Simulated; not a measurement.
# TiPt3, HSE06: a self-consistent calculation at fixed positions

Program: an electronic-structure code (development build), plane waves with its own PAW datasets. The cell is strained, with displaced atoms. It was generated, and needn't be a real material.

## Input

Lengths are in Å, energies in eV and positions fractional. Keys for the starting density, mixing and convergence are left out.

```yaml
crystal:
  lattice:
    - [3.955243, 0.010243, 0.060188]
    - [0.010243, 3.798196, -0.087771]
    - [0.060188, -0.087771, 3.750183]
  atoms:
    - { symbol: Ti, position: [0.046892, 0.990708, 0.951746], spin: 1.0 }
    - { symbol: Pt, position: [0.062874, 0.498754, 0.602903] }
    - { symbol: Pt, position: [0.554378, 0.926009, 0.516515] }
    - { symbol: Pt, position: [0.487659, 0.453196, 0.080898] }
kpoints:
  mp_grid: { grid: [3, 3, 3], shift: [0, 0, 0] }
magnetization:
  spin_polarized: true
scf:
  occupations: { method: fermi_dirac }
hamiltonian:
  pseudopotentials: { kind: paw }
  xc: hse06
basis:
  ecutwfc: 420
```

## Result

The hybrid ran on the mesh above. Its free energy and density were then corrected to a 5×5×5 mesh, by adding the change that a PBE run showed between the two meshes.

- Free energy: -40075.8831 eV per cell, -10018.9708 eV per atom (its zero depends on the PAW datasets)
- Valence electrons: 66
- k-points at the start of the run: 14
- Spin: collinear, with every site's spin moment under 0.01 μB

Electrons near each atom are the smooth valence density's integral over a sphere (radii in Å: Ti 1.40, Pt 1.40). The spheres may overlap, only waves up to 11 Å⁻¹ are summed, and the values aren't ionic charges.

| Atom | Electrons |
|---|---|
| Ti 1 | 11.61 |
| Pt 2 | 17.64 |
| Pt 3 | 17.52 |
| Pt 4 | 17.55 |

Long-wave Fourier components of the smooth valence density, as its integral over the cell times exp(-iG·r), in electrons:

| h k l | d, Å | Re | Im |
|---|---|---|---|
| 1 0 0 | 3.954 | -5.25 | -4.22 |
| 0 1 0 | 3.795 | -5.32 | 2.44 |
| 0 0 1 | 3.746 | -3.74 | 5.43 |
| 1 0 1 | 2.763 | 1.63 | 8.60 |
| 1 1 0 | 2.747 | -3.36 | 4.62 |
| 0 1 -1 | 2.730 | -0.92 | -8.10 |
| 1 -1 0 | 2.729 | -0.06 | 6.57 |
| 1 0 -1 | 2.678 | -2.62 | -13.9 |
| 0 1 1 | 2.606 | -4.55 | -4.65 |
| 1 -1 1 | 2.266 | 20.0 | -18.3 |
| 1 1 -1 | 2.228 | 24.2 | 6.70 |
| 1 1 1 | 2.203 | 23.9 | -6.91 |
| 1 -1 -1 | 2.150 | 23.4 | -3.98 |
| 2 0 0 | 1.977 | 19.3 | -10.0 |

This state isn't known to be the ground state.
